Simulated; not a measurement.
# GaTl2Si2S6, a composed functional: a self-consistent calculation at fixed positions

Program: an electronic-structure code (development build), plane waves with its own PAW datasets. The cell is a known structure type with other elements put in, at an estimated volume. It was generated, and needn't be a real material.

## Input

Lengths are in Å, energies in eV and positions fractional. Keys for the starting density, mixing and convergence are left out.

```yaml
crystal:
  lattice:
    - [6.453826, 0.0, 0.0]
    - [-3.226913, 5.589178, 0.0]
    - [0.0, 0.0, 6.921439]
  atoms:
    - { symbol: Ga, position: [0.0, 0.0, 0.0] }
    - { symbol: Tl, position: [0.33333, 0.66667, 0.3823] }
    - { symbol: Tl, position: [0.66667, 0.33333, 0.6177] }
    - { symbol: Si, position: [0.33333, 0.66667, 0.9266] }
    - { symbol: Si, position: [0.66667, 0.33333, 0.0734] }
    - { symbol: S, position: [0.2051, 0.3346, 0.7684] }
    - { symbol: S, position: [0.6654, 0.8705, 0.7684] }
    - { symbol: S, position: [0.1295, 0.7949, 0.7684] }
    - { symbol: S, position: [0.7949, 0.6654, 0.2316] }
    - { symbol: S, position: [0.3346, 0.1295, 0.2316] }
    - { symbol: S, position: [0.8705, 0.2051, 0.2316] }
kpoints:
  mp_grid: { grid: [3, 3, 3], shift: [0.0, 0.0, 0.0] }
magnetization:
  spin_polarized: false
scf:
  occupations: { method: cold, width: 0.0342 }
  lower_state_search: "off"
hamiltonian:
  pseudopotentials: { kind: paw }
  xc: { exchange: { rpw86: 0.4, rpbe: 0.6 }, correlation: pbe }
basis:
  ecutwfc: 420
```

## Result

- Free energy: -33517.1150 eV per cell, -3047.0105 eV per atom (its zero depends on the PAW datasets)
- Energy extrapolated to zero smearing: -33517.1134 eV per cell
- Valence electrons: 83
- k-points at the start of the run: 8
- Spin: not polarised

Electrons near each atom are the smooth valence density's integral over a sphere (radii in Å: Ga 1.40, Tl 1.40, Si 1.40, S 1.32). The spheres may overlap, only waves up to 11 Å⁻¹ are summed, and the values aren't ionic charges.

| Atom | Electrons |
|---|---|
| Ga 1 | 12.04 |
| Tl 2 | 11.13 |
| Tl 3 | 11.13 |
| Si 4 | 3.64 |
| Si 5 | 3.64 |
| S 6 | 5.35 |
| S 7 | 5.35 |
| S 8 | 5.35 |
| S 9 | 5.35 |
| S 10 | 5.35 |
| S 11 | 5.35 |

Long-wave Fourier components of the smooth valence density, as its integral over the cell times exp(-iG·r), in electrons:

| h k l | d, Å | Re | Im |
|---|---|---|---|
| 0 0 1 | 6.921 | 4.31 | 0.00 |
| 0 1 0 | 5.589 | 2.50 | 0.00 |
| 1 0 0 | 5.589 | 2.50 | 0.00 |
| 1 -1 0 | 5.589 | 2.50 | 0.00 |
| 0 1 1 | 4.348 | 18.6 | 0.00 |
| 0 1 -1 | 4.348 | 13.5 | 0.00 |
| 1 0 1 | 4.348 | 13.5 | 0.00 |
| 1 0 -1 | 4.348 | 18.6 | 0.00 |
| 1 -1 1 | 4.348 | 18.6 | 0.00 |
| 1 -1 -1 | 4.348 | 13.5 | 0.00 |
| 0 0 2 | 3.461 | -6.31 | 0.00 |
| 1 1 0 | 3.227 | 20.3 | 0.00 |
| 1 -2 0 | 3.227 | 20.3 | 0.00 |
| 2 -1 0 | 3.227 | 20.3 | 0.00 |

This state isn't known to be the ground state.
